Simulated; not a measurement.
# PtO3, PBE: a self-consistent calculation at fixed positions

Program: an electronic-structure code (development build), plane waves with its own PAW datasets. The system is an isolated atom, molecule or cluster in a periodic box.

## Input

Lengths are in Å, energies in eV and positions fractional. Keys for the starting density, mixing and convergence are left out.

```yaml
crystal:
  lattice:
    - [15.186181, 0.0, 0.0]
    - [0.0, 15.186181, 0.0]
    - [0.0, 0.0, 15.186181]
  atoms:
    - { symbol: Pt, position: [0.5, 0.5, 0.5] }
    - { symbol: O, position: [0.605776346, 0.5, 0.543454701] }
    - { symbol: O, position: [0.447111827, 0.591605003, 0.543454701] }
    - { symbol: O, position: [0.447111827, 0.408394997, 0.543454701] }
kpoints:
  mp_grid: { grid: [1, 1, 1], shift: [0.0, 0.0, 0.0] }
magnetization:
  spin_polarized: false
scf:
  occupations: { method: cold, width: 0.0159 }
  lower_state_search: "off"
hamiltonian:
  pseudopotentials: { kind: paw }
  xc: pbe
basis:
  ecutwfc: 420
```

## Result

- Free energy: -14214.8483 eV per cell, -3553.7121 eV per atom (its zero depends on the PAW datasets)
- Energy extrapolated to zero smearing: -14214.8448 eV per cell
- Valence electrons: 36
- k-points at the start of the run: 1
- Spin: not polarised

Electrons near each atom are the smooth valence density's integral over a sphere (radii in Å: Pt 1.40, O 0.95). The spheres may overlap, only waves up to 11 Å⁻¹ are summed, and the values aren't ionic charges.

| Atom | Electrons |
|---|---|
| Pt 1 | 18.15 |
| O 2 | 5.58 |
| O 3 | 5.58 |
| O 4 | 5.58 |

Long-wave Fourier components of the smooth valence density, as its integral over the cell times exp(-iG·r), in electrons:

| h k l | d, Å | Re | Im |
|---|---|---|---|
| 0 0 1 | 15.186 | -34.6 | 4.92 |
| 0 1 0 | 15.186 | -33.4 | 0.00 |
| 1 0 0 | 15.186 | -33.4 | -0.22 |
| 0 1 1 | 10.738 | 32.1 | -4.33 |
| 0 1 -1 | 10.738 | 32.1 | 4.33 |
| 1 0 1 | 10.738 | 32.2 | -4.12 |
| 1 0 -1 | 10.738 | 32.1 | 4.53 |
| 1 1 0 | 10.738 | 30.9 | -0.42 |
| 1 -1 0 | 10.738 | 30.9 | -0.42 |
| 1 1 1 | 8.768 | -29.7 | 4.17 |
| 1 1 -1 | 8.768 | -29.9 | -3.38 |
| 1 -1 1 | 8.768 | -29.7 | 4.17 |
| 1 -1 -1 | 8.768 | -29.9 | -3.38 |
| 0 0 2 | 7.593 | 30.9 | -9.07 |

This state isn't known to be the ground state.
